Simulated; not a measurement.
# Ti2O6Th, a composed functional: a self-consistent calculation at fixed positions

Program: an electronic-structure code (development build), plane waves with its own PAW datasets. The cell matches entry 2310475 of the Crystallography Open Database, at 1.017 times its volume per atom.

## Input

Lengths are in Å, energies in eV and positions fractional. Keys for the starting density, mixing and convergence are left out.

```yaml
crystal:
  lattice:
    - [0.0, 3.845076, 0.0]
    - [4.938068, -1.922538, 0.0]
    - [-1.525442, 1.922538, -6.1973]
  atoms:
    - { symbol: Ti, position: [0.822, 0.2495, 0.6055] }
    - { symbol: Ti, position: [0.178, 0.7505, 0.3945] }
    - { symbol: O, position: [0.298, 0.185, 0.589] }
    - { symbol: O, position: [0.702, 0.815, 0.411] }
    - { symbol: Th, position: [0.0, 0.0, 0.0] }
    - { symbol: O, position: [0.974, 0.634, 0.686] }
    - { symbol: O, position: [0.026, 0.366, 0.314] }
    - { symbol: O, position: [0.66, 0.203, 0.883] }
    - { symbol: O, position: [0.34, 0.797, 0.117] }
kpoints:
  mp_grid: { grid: [3, 2, 2], shift: [0, 0, 0] }
magnetization:
  spin_polarized: false
scf:
  occupations: { method: methfessel_paxton, width: 0.0757 }
hamiltonian:
  pseudopotentials: { kind: paw }
  xc:
    exchange: pbe
    correlation: pbe
    exx: { coeff: 0.353, omega: 0.189 }
basis:
  ecutwfc: 420
```

## Result

The hybrid ran on the mesh above. Its free energy and density were then corrected to a 5×4×3 mesh, by adding the change that a PBE run showed between the two meshes.

- Free energy: -21653.6043 eV per cell, -2405.9560 eV per atom (its zero depends on the PAW datasets)
- Valence electrons: 72
- k-points at the start of the run: 8
- Spin: not polarised

Electrons near each atom are the smooth valence density's integral over a sphere (radii in Å: Ti 1.40, O 0.95, Th 1.40). The spheres may overlap, only waves up to 11 Å⁻¹ are summed, and the values aren't ionic charges.

| Atom | Electrons |
|---|---|
| Ti 1 | 11.96 |
| Ti 2 | 11.96 |
| O 3 | 5.79 |
| O 4 | 5.79 |
| Th 5 | 8.46 |
| O 6 | 5.82 |
| O 7 | 5.82 |
| O 8 | 5.83 |
| O 9 | 5.83 |

Long-wave Fourier components of the smooth valence density, as its integral over the cell times exp(-iG·r), in electrons:

| h k l | d, Å | Re | Im |
|---|---|---|---|
| 0 0 1 | 6.197 | -13.0 | 0.00 |
| 0 1 0 | 4.795 | 7.43 | 0.00 |
| 0 1 -1 | 4.326 | -7.58 | 0.00 |
| 1 0 0 | 3.514 | 13.3 | 0.00 |
| 1 -1 1 | 3.514 | 13.3 | 0.00 |
| 0 1 1 | 3.418 | 20.0 | 0.00 |
| 1 0 1 | 3.351 | -16.3 | 0.00 |
| 1 -1 0 | 3.351 | -16.3 | 0.00 |
| 0 0 2 | 3.099 | 6.02 | 0.00 |
| 0 1 -2 | 2.943 | 17.1 | 0.00 |
| 1 0 -1 | 2.828 | 3.40 | 0.00 |
| 1 -1 2 | 2.828 | 3.41 | 0.00 |
| 1 0 2 | 2.589 | -5.14 | 0.00 |
| 1 -1 -1 | 2.589 | -5.14 | 0.00 |

This state isn't known to be the ground state.
